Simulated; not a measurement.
# W8, LDA: a self-consistent calculation at fixed positions

Program: an electronic-structure code (development build), plane waves with its own PAW datasets. The cell is strained, with displaced atoms. It was generated, and needn't be a real material.

## Input

Lengths are in Å, energies in eV and positions fractional. Keys for the starting density, mixing and convergence are left out.

```yaml
crystal:
  lattice:
    - [-1.497513, 1.609973, 4.78873]
    - [3.150628, 0.066846, 3.222072]
    - [0.097816, 6.430079, 0.035876]
  atoms:
    - { symbol: W, position: [0.917402, 0.987873, 0.015177] }
    - { symbol: W, position: [0.006393, 0.027366, 0.5056] }
    - { symbol: W, position: [0.031723, 0.466972, 0.201488] }
    - { symbol: W, position: [0.522271, 0.274576, 0.383241] }
    - { symbol: W, position: [0.030231, 0.487596, 0.745187] }
    - { symbol: W, position: [0.50208, 0.694865, 0.127435] }
    - { symbol: W, position: [0.494728, 0.233464, 0.8432] }
    - { symbol: W, position: [0.493529, 0.736269, 0.680216] }
kpoints:
  mp_grid: { grid: [4, 5, 3], shift: [0.0, 0.5, 0.5] }
magnetization:
  spin_polarized: false
scf:
  occupations: { method: gaussian, width: 0.112 }
  lower_state_search: "off"
hamiltonian:
  pseudopotentials: { kind: paw }
  xc: lda
basis:
  ecutwfc: 420
```

## Result

- Free energy: -81034.2721 eV per cell, -10129.2840 eV per atom (its zero depends on the PAW datasets)
- Energy extrapolated to zero smearing: -81034.2533 eV per cell
- Valence electrons: 112
- k-points at the start of the run: 31
- Spin: not polarised

Electrons near each atom are the smooth valence density's integral over a sphere (radii in Å: W 1.40). The spheres may overlap, only waves up to 11 Å⁻¹ are summed, and the values aren't ionic charges.

| Atom | Electrons |
|---|---|
| W 1 | 12.91 |
| W 2 | 12.62 |
| W 3 | 12.69 |
| W 4 | 12.83 |
| W 5 | 12.88 |
| W 6 | 12.72 |
| W 7 | 13.20 |
| W 8 | 12.80 |

Long-wave Fourier components of the smooth valence density, as its integral over the cell times exp(-iG·r), in electrons:

| h k l | d, Å | Re | Im |
|---|---|---|---|
| 0 0 1 | 6.070 | 4.13 | 3.98 |
| 1 0 0 | 4.430 | -1.67 | 1.55 |
| 1 0 1 | 4.318 | 2.63 | 0.26 |
| 1 1 0 | 4.053 | 4.09 | 4.55 |
| 0 1 0 | 3.978 | -4.56 | -4.09 |
| 1 1 1 | 3.668 | -5.11 | -1.36 |
| 0 1 -1 | 3.545 | -1.06 | 3.26 |
| 0 1 1 | 3.145 | -3.45 | 6.52 |
| 1 1 -1 | 3.135 | -4.00 | 6.92 |
| 1 0 -1 | 3.122 | -1.40 | 5.76 |
| 0 0 2 | 3.035 | -6.02 | -5.57 |
| 1 0 2 | 3.007 | 6.51 | -1.15 |
| 1 1 2 | 2.654 | 0.67 | 4.85 |
| 2 1 1 | 2.587 | -3.32 | 12.5 |

This state isn't known to be the ground state.
